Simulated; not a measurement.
# Rh2Si2Sc, a composed functional: a self-consistent calculation at fixed positions

Program: an electronic-structure code (development build), plane waves with its own PAW datasets. The cell is a known structure type with other elements put in, then strained and with its atoms displaced. It was generated, and needn't be a real material.

## Input

Lengths are in Å, energies in eV and positions fractional. Keys for the starting density, mixing and convergence are left out.

```yaml
crystal:
  lattice:
    - [-0.001991, 3.906675, -0.001204]
    - [3.909515, -0.001991, -0.003858]
    - [1.958403, 1.95379, -4.702457]
  atoms:
    - { symbol: Rh, position: [0.783781, 0.272863, 0.470076] }
    - { symbol: Rh, position: [0.251109, 0.801551, 0.529465] }
    - { symbol: Si, position: [0.349865, 0.361733, 0.252844] }
    - { symbol: Si, position: [0.574482, 0.599716, 0.785295] }
    - { symbol: Sc, position: [0.994216, 0.000458, 0.998357] }
kpoints:
  mp_grid: { grid: [5, 5, 4], shift: [0.0, 0.5, 0.5] }
magnetization:
  spin_polarized: false
scf:
  occupations: { method: cold, width: 0.0267 }
  lower_state_search: "off"
hamiltonian:
  pseudopotentials: { kind: paw }
  xc: { exchange: b88, correlation: pbe }
basis:
  ecutwfc: 420
```

## Result

- Free energy: -16261.2496 eV per cell, -3252.2499 eV per atom (its zero depends on the PAW datasets)
- Energy extrapolated to zero smearing: -16261.2497 eV per cell
- Valence electrons: 53
- k-points at the start of the run: 50
- Spin: not polarised

Electrons near each atom are the smooth valence density's integral over a sphere (radii in Å: Rh 1.40, Si 1.40, Sc 1.40). The spheres may overlap, only waves up to 11 Å⁻¹ are summed, and the values aren't ionic charges.

| Atom | Electrons |
|---|---|
| Rh 1 | 16.90 |
| Rh 2 | 16.95 |
| Si 3 | 4.88 |
| Si 4 | 4.25 |
| Sc 5 | 9.56 |

Long-wave Fourier components of the smooth valence density, as its integral over the cell times exp(-iG·r), in electrons:

| h k l | d, Å | Re | Im |
|---|---|---|---|
| 0 0 1 | 4.700 | -18.4 | -0.03 |
| 0 1 1 | 3.612 | -1.87 | 1.63 |
| 1 0 1 | 3.608 | 6.90 | -0.18 |
| 0 1 0 | 3.607 | 6.96 | -0.84 |
| 1 0 0 | 3.607 | 7.30 | -0.64 |
| 1 -1 0 | 2.765 | -11.9 | -1.99 |
| 1 1 1 | 2.762 | -11.0 | 7.38 |
| 0 1 2 | 2.447 | 13.4 | -1.75 |
| 1 0 2 | 2.445 | 1.09 | 0.83 |
| 1 0 -1 | 2.443 | 0.69 | 0.92 |
| 0 1 -1 | 2.443 | 7.41 | -0.32 |
| 1 -1 -1 | 2.384 | 20.8 | 2.10 |
| 1 1 2 | 2.383 | 20.0 | -5.08 |
| 1 -1 1 | 2.382 | 21.9 | 2.35 |

This state isn't known to be the ground state.
